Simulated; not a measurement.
# NaLi5Sn4, PBE: a self-consistent calculation at fixed positions

Program: an electronic-structure code (development build), plane waves with its own PAW datasets. The cell is a slab in vacuum. It was generated, and needn't be a real material.

## Input

Lengths are in Å, energies in eV and positions fractional. Keys for the starting density, mixing and convergence are left out.

```yaml
crystal:
  lattice:
    - [4.666361, 0.0, 0.0]
    - [0.136657, 11.116533, 0.0]
    - [0.0, 0.0, 11.558855]
  atoms:
    - { symbol: Na, position: [0.541791, 0.492078, 0.011599] }
    - { symbol: Li, position: [0.499873, 0.751921, 0.082867] }
    - { symbol: Li, position: [0.533539, 0.742704, 0.321541] }
    - { symbol: Sn, position: [0.525389, 0.253988, 0.199002] }
    - { symbol: Sn, position: [0.496006, 0.991779, 0.138379] }
    - { symbol: Li, position: [0.522843, 0.503367, 0.280704] }
    - { symbol: Sn, position: [0.033048, 0.615857, 0.174393] }
    - { symbol: Li, position: [0.015784, 0.154045, 0.068942] }
    - { symbol: Sn, position: [0.033601, 0.881361, 0.241102] }
    - { symbol: Li, position: [0.03165, 0.393002, 0.111789] }
kpoints:
  mp_grid: { grid: [4, 2, 1], shift: [0.5, 0.0, 0.0] }
magnetization:
  spin_polarized: false
scf:
  occupations: { method: fermi_dirac }
  lower_state_search: "off"
hamiltonian:
  pseudopotentials: { kind: paw }
  xc: pbe
basis:
  ecutwfc: 420
```

## Result

- Free energy: -26606.1191 eV per cell, -2660.6119 eV per atom (its zero depends on the PAW datasets)
- Energy extrapolated to zero smearing: -26606.0458 eV per cell
- Valence electrons: 80
- k-points at the start of the run: 4
- Spin: not polarised

Electrons near each atom are the smooth valence density's integral over a sphere (radii in Å: Na 1.40, Li 1.40, Sn 1.40). The spheres may overlap, only waves up to 11 Å⁻¹ are summed, and the values aren't ionic charges.

| Atom | Electrons |
|---|---|
| Na 1 | 8.26 |
| Li 2 | 2.55 |
| Li 3 | 2.46 |
| Sn 4 | 12.15 |
| Sn 5 | 12.26 |
| Li 6 | 2.51 |
| Sn 7 | 12.27 |
| Li 8 | 2.47 |
| Sn 9 | 12.22 |
| Li 10 | 2.69 |

Long-wave Fourier components of the smooth valence density, as the integral over the cell of the density times exp(-iG·r), in electrons:

| h k l | d, Å | Re | Im |
|---|---|---|---|
| 0 0 1 | 11.559 | 33.9 | -58.9 |
| 0 1 0 | 11.117 | 0.68 | 6.37 |
| 0 1 1 | 8.012 | 2.51 | -7.82 |
| 0 1 -1 | 8.012 | -10.2 | 4.44 |
| 0 0 2 | 5.779 | -22.9 | -34.8 |
| 0 2 0 | 5.558 | 7.34 | 2.37 |
| 0 1 2 | 5.128 | -11.7 | -9.16 |
| 0 1 -2 | 5.128 | -7.85 | -1.58 |
| 0 2 1 | 5.009 | 13.0 | -2.33 |
| 0 2 -1 | 5.009 | 7.28 | -3.32 |
| 1 0 0 | 4.666 | -9.64 | -1.03 |
| 1 0 1 | 4.327 | -11.4 | 2.13 |
| 1 0 -1 | 4.327 | -6.81 | -1.30 |
| 1 1 0 | 4.321 | 2.23 | 14.4 |

This state isn't known to be the ground state.
